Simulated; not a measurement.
# Mn2F6, PBE +U with spin-orbit coupling: a self-consistent calculation at fixed positions

Program: an electronic-structure code (development build), plane waves with its own PAW datasets. The cell is a known structure type with other elements put in, at an estimated volume. It was generated, and needn't be a real material.

## Input

Lengths are in Å, energies in eV and positions fractional. Keys for the starting density, mixing and convergence are left out.

```yaml
crystal:
  lattice:
    - [2.298613, -1.629309, -4.137561]
    - [0.0, 2.8175, -4.137561]
    - [3.152005, 1.629309, 4.137561]
  atoms:
    - { symbol: Mn, position: [0.0, 0.0, 0.0], spin: 4.5, spin_axis: [0.57828, 0.29892, 0.7591] }
    - { symbol: Mn, position: [0.5, 0.5, 0.5], spin: -4.5, spin_axis: [0.57828, 0.29892, 0.7591] }
    - { symbol: F, position: [0.9, 0.6, 0.75] }
    - { symbol: F, position: [0.25, 0.9, 0.75] }
    - { symbol: F, position: [0.6, 0.25, 0.75] }
    - { symbol: F, position: [0.1, 0.4, 0.25] }
    - { symbol: F, position: [0.75, 0.1, 0.25] }
    - { symbol: F, position: [0.4, 0.75, 0.25] }
kpoints:
  mp_grid: { grid: [4, 4, 4], shift: [0.0, 0.0, 0.0] }
magnetization:
  noncollinear: true
  spin_orbit: true
scf:
  occupations: { method: fermi_dirac, width: 0.0728 }
hamiltonian:
  pseudopotentials: { kind: paw_fr }
  xc: pbe
  hubbard:
    projectors: all-electron-ortho-atomic
    sites: [{ species: Mn, l: d, u_eff: 4.4 }]
total_charge: -1
basis:
  ecutwfc: 420
```

## Result

- Free energy: -12642.7787 eV per cell, -1580.3473 eV per atom (its zero depends on the PAW datasets)
- Energy extrapolated to zero smearing: -12642.7640 eV per cell
- Valence electrons: 73
- k-points at the start of the run: 24
- Spin: spinor wavefunctions
- Total spin moment of the cell: about (4.1, -8.0, 0.0) μB

Electrons near each atom are the smooth valence density's integral over a sphere (radii in Å: Mn 1.40, F 0.96). The spheres may overlap, only waves up to 11 Å⁻¹ are summed, and the values aren't ionic charges. The spin moments are the program's own, under a smooth weight round each atom that overlaps its neighbours', so an atom can show some of a neighbour's spin and they needn't add up to the total.

| Atom | Electrons | Spin moment (x, y, z), μB |
|---|---|---|
| Mn 1 | 14.68 | 1.84, -3.61, 0.06 |
| Mn 2 | 14.68 | 1.88, -3.59, -0.06 |
| F 3 | 6.76 | 0.16, -0.31, 0.00 |
| F 4 | 6.76 | 0.16, -0.31, 0.00 |
| F 5 | 6.76 | 0.16, -0.31, 0.00 |
| F 6 | 6.76 | 0.16, -0.31, 0.00 |
| F 7 | 6.76 | 0.16, -0.31, 0.00 |
| F 8 | 6.76 | 0.16, -0.31, 0.00 |

Eigenvalues of the Hubbard occupation matrices (spin and orbital together):

- Mn 1 3d: 0.04 0.04 0.04 0.11 0.11 0.87 0.87 1.00 1.00 1.00
- Mn 2 3d: 0.04 0.04 0.04 0.11 0.11 0.87 0.87 1.00 1.00 1.00

Long-wave Fourier components of the smooth valence density, as its integral over the cell times exp(-iG·r), in electrons:

| h k l | d, Å | Re | Im |
|---|---|---|---|
| 1 1 0 | 3.675 | 24.6 | 0.00 |
| 0 1 -1 | 3.675 | 24.6 | 0.00 |
| 1 0 -1 | 3.675 | 24.6 | 0.00 |
| 0 1 1 | 2.707 | 17.4 | 0.00 |
| 1 0 1 | 2.707 | 17.4 | 0.00 |
| 1 1 -2 | 2.707 | 17.4 | 0.00 |
| 1 -1 0 | 2.503 | 3.74 | 0.00 |
| 1 2 -1 | 2.503 | 3.74 | 0.00 |
| 2 1 -1 | 2.503 | 3.74 | 0.00 |
| 0 0 2 | 2.311 | -10.4 | 0.00 |
| 1 -1 1 | 2.201 | 22.7 | 0.00 |
| 1 -1 -1 | 2.201 | -22.7 | 0.00 |
| 1 2 0 | 2.201 | 22.7 | 0.00 |
| 2 1 0 | 2.201 | -22.7 | 0.00 |

This state isn't known to be the ground state.
